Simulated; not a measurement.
# Sb4P6, PBE with spin-orbit coupling: a self-consistent calculation at fixed positions

Program: an electronic-structure code (development build), plane waves with its own PAW datasets. The cell is a known structure type with other elements put in, then strained and with its atoms displaced. It was generated, and needn't be a real material.

## Input

Lengths are in Å, energies in eV and positions fractional. Keys for the starting density, mixing and convergence are left out.

```yaml
crystal:
  lattice:
    - [-4.349724, -0.05546, 4.057622]
    - [4.380186, -0.037951, 4.090217]
    - [0.028514, 6.635742, 3.998087]
  atoms:
    - { symbol: Sb, position: [0.708921, 0.294883, 0.010532] }
    - { symbol: Sb, position: [0.26768, 0.729437, 0.019654] }
    - { symbol: Sb, position: [0.736233, 0.245986, 0.510451] }
    - { symbol: Sb, position: [0.246761, 0.770969, 0.500052] }
    - { symbol: P, position: [0.144653, 0.1543, 0.130073] }
    - { symbol: P, position: [0.277776, 0.262794, 0.862623] }
    - { symbol: P, position: [0.850911, 0.856643, 0.866551] }
    - { symbol: P, position: [0.723805, 0.710711, 0.128679] }
    - { symbol: P, position: [0.871722, 0.856258, 0.283183] }
    - { symbol: P, position: [0.146721, 0.167085, 0.71787] }
kpoints:
  mp_grid: { grid: [4, 4, 3], shift: [0.0, 0.5, 0.0] }
magnetization:
  noncollinear: true
  spin_orbit: true
scf:
  occupations: { method: fermi_dirac }
hamiltonian:
  pseudopotentials: { kind: paw_fr }
  xc: pbe
basis:
  ecutwfc: 420
```

## Result

- Free energy: -30470.3059 eV per cell, -3047.0306 eV per atom (its zero depends on the PAW datasets)
- Energy extrapolated to zero smearing: -30470.1995 eV per cell
- Valence electrons: 90
- k-points at the start of the run: 24
- Spin: spinor wavefunctions, with every site's spin moment under 0.01 μB

Electrons near each atom are the smooth valence density's integral over a sphere (radii in Å: Sb 1.40, P 1.39). The spheres may overlap, only waves up to 11 Å⁻¹ are summed, and the values aren't ionic charges.

| Atom | Electrons |
|---|---|
| Sb 1 | 12.87 |
| Sb 2 | 12.89 |
| Sb 3 | 12.80 |
| Sb 4 | 12.79 |
| P 5 | 5.42 |
| P 6 | 5.79 |
| P 7 | 5.33 |
| P 8 | 5.42 |
| P 9 | 4.95 |
| P 10 | 5.24 |

Long-wave Fourier components of the smooth valence density, as its integral over the cell times exp(-iG·r), in electrons:

| h k l | d, Å | Re | Im |
|---|---|---|---|
| 0 0 1 | 6.681 | 9.11 | -1.39 |
| 0 1 0 | 5.486 | 4.12 | -0.29 |
| 1 0 0 | 5.462 | 2.53 | -0.60 |
| 0 1 1 | 5.429 | 2.75 | 0.96 |
| 1 0 1 | 5.384 | 2.39 | -0.09 |
| 1 -1 0 | 4.365 | -24.5 | -5.64 |
| 1 1 1 | 4.073 | -4.51 | -2.70 |
| 1 -1 -1 | 3.661 | 7.88 | -2.11 |
| 1 -1 1 | 3.647 | 6.86 | 0.50 |
| 0 1 -1 | 3.596 | -10.6 | -0.18 |
| 1 0 -1 | 3.596 | -5.23 | -0.05 |
| 0 1 2 | 3.548 | -5.85 | 1.79 |
| 1 0 2 | 3.529 | -7.51 | 0.96 |
| 1 1 0 | 3.514 | 32.3 | -0.22 |

This state isn't known to be the ground state.
